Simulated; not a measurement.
# O4Cu2Sr2, r2SCAN +U: a self-consistent calculation at fixed positions

Program: an electronic-structure code (development build), plane waves with its own PAW datasets. The cell matches entry 1525982 of the Crystallography Open Database, at 0.979 times its volume per atom.

## Input

Lengths are in Å, energies in eV and positions fractional. Keys for the starting density, mixing and convergence are left out.

```yaml
crystal:
  lattice:
    - [1.77352708, 8.10251635, 0.0]
    - [1.77352708, -8.10251635, 0.0]
    - [0.0, 0.0, -3.85687524]
  atoms:
    - { symbol: O, position: [0.942, 0.058, 0.75], spin: 0.0 }
    - { symbol: O, position: [0.058, 0.942, 0.25], spin: 0.0 }
    - { symbol: O, position: [0.181, 0.819, 0.75], spin: 0.0 }
    - { symbol: O, position: [0.819, 0.181, 0.25], spin: 0.0 }
    - { symbol: Cu, position: [0.062, 0.938, 0.75], spin: 1.0 }
    - { symbol: Cu, position: [0.938, 0.062, 0.25], spin: -1.0 }
    - { symbol: Sr, position: [0.32, 0.68, 0.75], spin: 0.0 }
    - { symbol: Sr, position: [0.68, 0.32, 0.25], spin: 0.0 }
kpoints:
  mp_grid: { grid: [5, 5, 5], shift: [0.5, 0.5, 0.5] }
magnetization:
  spin_polarized: true
scf:
  occupations: { method: fermi_dirac }
hamiltonian:
  pseudopotentials: { kind: paw }
  xc: r2scan
  hubbard:
    projectors: all-electron-ortho-atomic
    sites: [{ species: Cu, l: d, u_eff: 2.66 }]
basis:
  ecutwfc: 500
```

## Result

- Free energy: -22650.3377 eV per cell, -2831.2922 eV per atom (its zero depends on the PAW datasets)
- Energy extrapolated to zero smearing: -22650.3322 eV per cell
- Valence electrons: 82
- k-points at the start of the run: 27
- Spin: collinear
- Total spin moment of the cell: about 0.0 μB

Electrons near each atom are the smooth valence density's integral over a sphere (radii in Å: O 0.95, Cu 1.40, Sr 1.40). The spheres may overlap, only waves up to 11 Å⁻¹ are summed, and the values aren't ionic charges. The spin moments are the program's own, from other spheres that don't overlap.

| Atom | Electrons | Spin moment, μB |
|---|---|---|
| O 1 | 5.72 | -0.05 |
| O 2 | 5.72 | 0.05 |
| O 3 | 5.73 | 0.08 |
| O 4 | 5.73 | -0.08 |
| Cu 5 | 19.14 | 0.67 |
| Cu 6 | 19.14 | -0.67 |
| Sr 7 | 8.23 | 0.01 |
| Sr 8 | 8.23 | -0.01 |

Long-wave Fourier components of the smooth valence density, as its integral over the cell times exp(-iG·r), in electrons:

| h k l | d, Å | Re | Im |
|---|---|---|---|
| 1 -1 0 | 8.102 | 15.8 | 0.00 |
| 2 -2 0 | 4.051 | -2.48 | 0.00 |
| 1 -1 1 | 3.482 | 14.0 | 0.00 |
| 1 -1 -1 | 3.482 | -14.0 | 0.00 |
| 0 1 0 | 3.465 | 37.0 | 0.00 |
| 1 0 0 | 3.465 | 37.0 | 0.00 |
| 1 -2 0 | 2.965 | 15.4 | 0.00 |
| 2 -1 0 | 2.965 | 15.4 | 0.00 |
| 2 -2 1 | 2.793 | 19.1 | 0.00 |
| 2 -2 -1 | 2.793 | -19.1 | 0.00 |
| 3 -3 0 | 2.701 | -9.46 | 0.00 |
| 0 1 1 | 2.578 | -21.7 | 0.00 |
| 0 1 -1 | 2.578 | 21.7 | 0.00 |
| 1 0 1 | 2.578 | 21.7 | 0.00 |

A later search on this cell and these settings reached a state 4.0 meV per atom lower, so the state above isn't the ground state.
